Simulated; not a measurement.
# Tb4Ru11IrB8, a composed functional: a self-consistent calculation at fixed positions

Program: an electronic-structure code (development build), plane waves with its own PAW datasets. The cell is a crystal's, with a point defect. It was generated, and needn't be a real material.

## Input

Lengths are in Å, energies in eV and positions fractional. Keys for the starting density, mixing and convergence are left out.

```yaml
crystal:
  lattice:
    - [2.631069, 4.62347, -3.170617]
    - [-3.028722, 4.745467, 3.000519]
    - [5.428074, -0.337174, 5.959628]
  atoms:
    - { symbol: Tb, position: [0.997063, 0.999069, 0.99861] }
    - { symbol: Tb, position: [0.503093, 0.504337, 0.500634] }
    - { symbol: Tb, position: [0.251424, 0.754672, 0.748478] }
    - { symbol: Tb, position: [0.734307, 0.249966, 0.253815] }
    - { symbol: Ru, position: [0.125573, 0.875182, 0.37814] }
    - { symbol: Ru, position: [0.613588, 0.377393, 0.87548] }
    - { symbol: Ru, position: [0.378516, 0.617221, 0.125595] }
    - { symbol: Ru, position: [0.875001, 0.121844, 0.624512] }
    - { symbol: Ru, position: [0.249708, 0.247865, 0.248645] }
    - { symbol: Ir, position: [0.006886, 0.500625, 0.504707] }
    - { symbol: Ru, position: [0.748037, 0.746642, 0.746859] }
    - { symbol: Ru, position: [0.499812, 0.002417, 0.003138] }
    - { symbol: Ru, position: [0.999636, 0.503377, 0.001707] }
    - { symbol: Ru, position: [0.501742, 0.004476, 0.502871] }
    - { symbol: Ru, position: [0.243764, 0.253421, 0.744225] }
    - { symbol: Ru, position: [0.744992, 0.753801, 0.25071] }
    - { symbol: B, position: [0.081555, 0.586056, 0.252543] }
    - { symbol: B, position: [0.585181, 0.076268, 0.741622] }
    - { symbol: B, position: [0.340889, 0.330106, 0.999357] }
    - { symbol: B, position: [0.835643, 0.84404, 0.504723] }
    - { symbol: B, position: [0.16326, 0.16258, 0.496082] }
    - { symbol: B, position: [0.665778, 0.674626, 0.00245] }
    - { symbol: B, position: [0.405057, 0.918229, 0.248758] }
    - { symbol: B, position: [0.912422, 0.40845, 0.74931] }
kpoints:
  mp_grid: { grid: [3, 3, 3], shift: [0.5, 0.5, 0.0] }
magnetization:
  spin_polarized: false
scf:
  occupations: { method: fermi_dirac, width: 0.0843 }
  lower_state_search: "off"
hamiltonian:
  pseudopotentials: { kind: paw }
  xc: { exchange: { rpw86: 0.24, slater: 0.76 }, correlation: pbesol }
basis:
  ecutwfc: 420
```

## Result

- Free energy: -115356.0967 eV per cell, -4806.5040 eV per atom (its zero depends on the PAW datasets)
- Energy extrapolated to zero smearing: -115354.8413 eV per cell
- Valence electrons: 293
- k-points at the start of the run: 14
- Spin: not polarised

Electrons near each atom are the smooth valence density's integral over a sphere (radii in Å: Tb 1.40, Ru 1.40, Ir 1.40, B 1.15). The spheres may overlap, only waves up to 11 Å⁻¹ are summed, and the values aren't ionic charges.

| Atom | Electrons |
|---|---|
| Tb 1 | 16.97 |
| Tb 2 | 17.01 |
| Tb 3 | 17.00 |
| Tb 4 | 17.00 |
| Ru 5 | 15.61 |
| Ru 6 | 15.52 |
| Ru 7 | 15.55 |
| Ru 8 | 15.68 |
| Ru 9 | 15.43 |
| Ir 10 | 16.22 |
| Ru 11 | 15.44 |
| Ru 12 | 15.43 |
| Ru 13 | 15.51 |
| Ru 14 | 15.68 |
| Ru 15 | 15.60 |
| Ru 16 | 15.57 |
| B 17 | 3.14 |
| B 18 | 3.19 |
| B 19 | 3.21 |
| B 20 | 3.22 |
| B 21 | 3.22 |
| B 22 | 3.16 |
| B 23 | 3.14 |
| B 24 | 3.16 |

Long-wave Fourier components of the smooth valence density, as the integral over the cell of the density times exp(-iG·r), in electrons:

| h k l | d, Å | Re | Im |
|---|---|---|---|
| 0 0 1 | 8.006 | -2.62 | 0.58 |
| 0 1 0 | 6.338 | -0.26 | 0.11 |
| 1 0 0 | 6.106 | -1.98 | -0.46 |
| 1 0 -1 | 5.174 | -1.91 | -2.20 |
| 0 1 1 | 4.996 | -0.90 | -0.27 |
| 0 1 -1 | 4.943 | 0.89 | 0.18 |
| 1 1 0 | 4.670 | 0.11 | 2.40 |
| 1 0 1 | 4.588 | -0.51 | 2.30 |
| 1 1 -1 | 4.195 | -1.48 | 0.76 |
| 1 -1 0 | 4.168 | 1.64 | -0.41 |
| 0 0 2 | 4.003 | 1.08 | -3.07 |
| 1 1 1 | 3.890 | 1.90 | 0.89 |
| 1 -1 -1 | 3.844 | 3.04 | -0.87 |
| 1 -1 1 | 3.565 | 0.14 | -0.51 |

This state isn't known to be the ground state. Spin polarisation was switched off, and a magnetic state may lie much lower.
